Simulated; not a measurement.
# Ge4Fe6Li, PBE: a self-consistent calculation at fixed positions

Program: an electronic-structure code (development build), plane waves with its own PAW datasets. The cell matches entry 7221261 of the Crystallography Open Database, at 1.010 times its volume per atom.

## Input

Lengths are in Å, energies in eV and positions fractional. Keys for the starting density, mixing and convergence are left out.

```yaml
crystal:
  lattice:
    - [0.0, 5.062541, 0.0]
    - [4.384692, -2.53127, 0.0]
    - [2.919556, 0.0, -6.575955]
  atoms:
    - { symbol: Ge, position: [0.333, 0.666, 0.5] }
    - { symbol: Ge, position: [0.667, 0.334, 0.5] }
    - { symbol: Ge, position: [0.126, 0.252, 0.878] }
    - { symbol: Ge, position: [0.874, 0.748, 0.122] }
    - { symbol: Fe, position: [0.401, 0.802, 0.191] }
    - { symbol: Fe, position: [0.599, 0.198, 0.809] }
    - { symbol: Li, position: [0.0, 0.0, 0.5] }
    - { symbol: Fe, position: [0.605, 0.71, 0.81] }
    - { symbol: Fe, position: [0.895, 0.29, 0.19] }
    - { symbol: Fe, position: [0.395, 0.29, 0.19] }
    - { symbol: Fe, position: [0.105, 0.71, 0.81] }
kpoints:
  mp_grid: { grid: [4, 5, 3], shift: [0.0, 0.5, 0.0] }
magnetization:
  spin_polarized: false
scf:
  occupations: { method: fermi_dirac }
  lower_state_search: "off"
hamiltonian:
  pseudopotentials: { kind: paw }
  xc: pbe
basis:
  ecutwfc: 420
```

## Result

- Free energy: -44260.6355 eV per cell, -4023.6941 eV per atom (its zero depends on the PAW datasets)
- Energy extrapolated to zero smearing: -44260.2377 eV per cell
- Valence electrons: 155
- k-points at the start of the run: 31
- Spin: not polarised

Electrons near each atom are the smooth valence density's integral over a sphere (radii in Å: Ge 1.40, Fe 1.40, Li 1.40). The spheres may overlap, only waves up to 11 Å⁻¹ are summed, and the values aren't ionic charges.

| Atom | Electrons |
|---|---|
| Ge 1 | 13.27 |
| Ge 2 | 13.27 |
| Ge 3 | 13.64 |
| Ge 4 | 13.64 |
| Fe 5 | 16.12 |
| Fe 6 | 16.12 |
| Li 7 | 3.16 |
| Fe 8 | 15.92 |
| Fe 9 | 15.92 |
| Fe 10 | 15.92 |
| Fe 11 | 15.92 |

Long-wave Fourier components of the smooth valence density, as the integral over the cell of the density times exp(-iG·r), in electrons:

| h k l | d, Å | Re | Im |
|---|---|---|---|
| 0 0 1 | 6.576 | 22.8 | 0.00 |
| 1 0 0 | 4.280 | -14.9 | 0.00 |
| 1 -1 0 | 4.280 | -14.9 | 0.00 |
| 0 1 1 | 4.280 | -1.73 | 0.00 |
| 0 1 0 | 4.008 | -14.0 | 0.00 |
| 1 0 1 | 4.006 | 9.02 | 0.00 |
| 1 -1 -1 | 4.006 | 9.02 | 0.00 |
| 0 0 2 | 3.288 | -30.0 | 0.00 |
| 1 -1 1 | 3.277 | 14.4 | 0.00 |
| 1 0 -1 | 3.277 | 14.4 | 0.00 |
| 0 1 2 | 3.276 | -1.44 | 0.00 |
| 0 1 -1 | 2.934 | 13.4 | 0.00 |
| 1 0 2 | 2.933 | 11.4 | 0.00 |
| 1 -1 -2 | 2.933 | 11.4 | 0.00 |

This state isn't known to be the ground state. Spin polarisation was switched off, and a magnetic state may lie much lower.
